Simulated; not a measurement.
# Ag2MnGeTe4, a composed functional: a self-consistent calculation at fixed positions

Program: an electronic-structure code (development build), plane waves with its own PAW datasets. The cell is a known structure type with other elements put in, then strained and with its atoms displaced. It was generated, and needn't be a real material.

## Input

Lengths are in Å, energies in eV and positions fractional. Keys for the starting density, mixing and convergence are left out.

```yaml
crystal:
  lattice:
    - [-4.071673, 4.105695, 3.501482]
    - [3.861571, -3.991483, 3.110284]
    - [4.00172, 3.921531, -3.363716]
  atoms:
    - { symbol: Ag, position: [0.512898, 0.015423, 0.479564] }
    - { symbol: Ag, position: [0.992349, 0.47988, 0.483023] }
    - { symbol: Mn, position: [0.501215, 0.489913, 0.999284] }
    - { symbol: Ge, position: [0.98993, 0.989259, 0.974268] }
    - { symbol: Te, position: [0.391448, 0.419418, 0.326838] }
    - { symbol: Te, position: [0.58275, 0.943534, 0.006393] }
    - { symbol: Te, position: [0.0636, 0.063985, 0.686009] }
    - { symbol: Te, position: [0.963732, 0.606553, 0.994385] }
kpoints:
  mp_grid: { grid: [4, 4, 3], shift: [0.0, 0.5, 0.0] }
magnetization:
  spin_polarized: false
scf:
  occupations: { method: fermi_dirac }
  lower_state_search: "off"
hamiltonian:
  pseudopotentials: { kind: paw }
  xc: { exchange: { pbe: 0.88, rpbe: 0.12 }, correlation: lda }
basis:
  ecutwfc: 420
```

## Result

- Free energy: -51704.3089 eV per cell, -6463.0386 eV per atom (its zero depends on the PAW datasets)
- Energy extrapolated to zero smearing: -51704.1781 eV per cell
- Valence electrons: 131
- k-points at the start of the run: 24
- Spin: not polarised

Electrons near each atom are the smooth valence density's integral over a sphere (radii in Å: Ag 1.40, Mn 1.40, Ge 1.40, Te 1.40). The spheres may overlap, only waves up to 11 Å⁻¹ are summed, and the values aren't ionic charges.

| Atom | Electrons |
|---|---|
| Ag 1 | 17.85 |
| Ag 2 | 17.84 |
| Mn 3 | 14.43 |
| Ge 4 | 13.58 |
| Te 5 | 14.25 |
| Te 6 | 14.15 |
| Te 7 | 14.47 |
| Te 8 | 14.22 |

Long-wave Fourier components of the smooth valence density, as its integral over the cell times exp(-iG·r), in electrons:

| h k l | d, Å | Re | Im |
|---|---|---|---|
| 1 -1 0 | 5.656 | 1.86 | 2.26 |
| 0 0 1 | 5.567 | 7.61 | -1.50 |
| 1 0 -1 | 5.217 | 2.39 | -9.25 |
| 1 0 0 | 5.183 | 2.23 | -0.94 |
| 0 1 -1 | 5.014 | 2.87 | -0.65 |
| 0 1 0 | 4.900 | 1.53 | -2.45 |
| 1 -1 1 | 4.011 | 30.7 | 3.01 |
| 1 -1 -1 | 3.925 | 25.4 | -8.75 |
| 1 1 -1 | 3.299 | 8.63 | -1.61 |
| 2 -1 0 | 3.239 | -0.69 | -29.6 |
| 2 -1 -1 | 3.224 | -0.63 | -27.4 |
| 1 0 -2 | 3.150 | -4.05 | 24.5 |
| 1 0 1 | 3.127 | -1.67 | 27.9 |
| 0 1 -2 | 3.124 | -2.77 | 23.1 |

This state isn't known to be the ground state.
